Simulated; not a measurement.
# Ga4Ag4Nb5, r2SCAN: a self-consistent calculation at fixed positions

Program: an electronic-structure code (development build), plane waves with its own PAW datasets. The cell is a known structure type with other elements put in, then strained and with its atoms displaced. It was generated, and needn't be a real material.

## Input

Lengths are in Å, energies in eV and positions fractional. Keys for the starting density, mixing and convergence are left out.

```yaml
crystal:
  lattice:
    - [-0.00392, 0.013845, 3.773044]
    - [5.499524, -5.369258, 1.86138]
    - [5.478625, 5.344438, -1.872477]
  atoms:
    - { symbol: Ga, position: [0.298654, 0.167502, 0.688214] }
    - { symbol: Ga, position: [0.442164, 0.321603, 0.204444] }
    - { symbol: Ga, position: [0.735272, 0.809587, 0.319559] }
    - { symbol: Ga, position: [0.476456, 0.721508, 0.790912] }
    - { symbol: Ag, position: [0.411198, 0.671027, 0.481301] }
    - { symbol: Ag, position: [0.135108, 0.522337, 0.694968] }
    - { symbol: Ag, position: [0.613886, 0.322834, 0.543725] }
    - { symbol: Ag, position: [0.931736, 0.467121, 0.302489] }
    - { symbol: Nb, position: [0.030181, 0.07527, 0.298556] }
    - { symbol: Nb, position: [0.194197, 0.674332, 0.049044] }
    - { symbol: Nb, position: [0.871799, 0.933658, 0.673677] }
    - { symbol: Nb, position: [0.820699, 0.321953, 0.920652] }
    - { symbol: Nb, position: [0.488023, 0.007847, 0.982607] }
kpoints:
  mp_grid: { grid: [5, 3, 3], shift: [0.5, 0.0, 0.5] }
magnetization:
  spin_polarized: false
scf:
  occupations: { method: cold, width: 0.0269 }
  lower_state_search: "off"
hamiltonian:
  pseudopotentials: { kind: paw }
  xc: r2scan
basis:
  ecutwfc: 500
```

## Result

- Free energy: -68393.1866 eV per cell, -5261.0144 eV per atom (its zero depends on the PAW datasets)
- Energy extrapolated to zero smearing: -68393.1861 eV per cell
- Valence electrons: 193
- k-points at the start of the run: 23
- Spin: not polarised

Electrons near each atom are the smooth valence density's integral over a sphere (radii in Å: Ga 1.40, Ag 1.40, Nb 1.40). The spheres may overlap, only waves up to 11 Å⁻¹ are summed, and the values aren't ionic charges.

| Atom | Electrons |
|---|---|
| Ga 1 | 12.64 |
| Ga 2 | 12.67 |
| Ga 3 | 12.40 |
| Ga 4 | 12.79 |
| Ag 5 | 18.44 |
| Ag 6 | 18.47 |
| Ag 7 | 18.47 |
| Ag 8 | 18.47 |
| Nb 9 | 11.12 |
| Nb 10 | 11.04 |
| Nb 11 | 11.27 |
| Nb 12 | 11.06 |
| Nb 13 | 11.22 |

Long-wave Fourier components of the smooth valence density, as its integral over the cell times exp(-iG·r), in electrons:

| h k l | d, Å | Re | Im |
|---|---|---|---|
| 0 1 0 | 7.690 | -25.9 | -0.98 |
| 0 0 1 | 7.655 | -25.6 | 5.51 |
| 0 1 1 | 5.489 | 12.0 | 2.05 |
| 0 1 -1 | 5.364 | 17.0 | -4.19 |
| 0 2 0 | 3.845 | -9.15 | 2.09 |
| 0 0 2 | 3.828 | -19.5 | -2.44 |
| 1 0 -1 | 3.570 | -11.8 | 4.62 |
| 1 0 0 | 3.567 | -11.9 | -4.12 |
| 1 1 0 | 3.566 | 2.47 | 5.19 |
| 1 1 -1 | 3.551 | -6.37 | -5.44 |
| 0 2 1 | 3.468 | 16.5 | -1.89 |
| 0 1 2 | 3.459 | -12.3 | 5.76 |
| 0 2 -1 | 3.405 | -9.93 | 1.69 |
| 0 1 -2 | 3.395 | 16.3 | 1.83 |

This state isn't known to be the ground state.
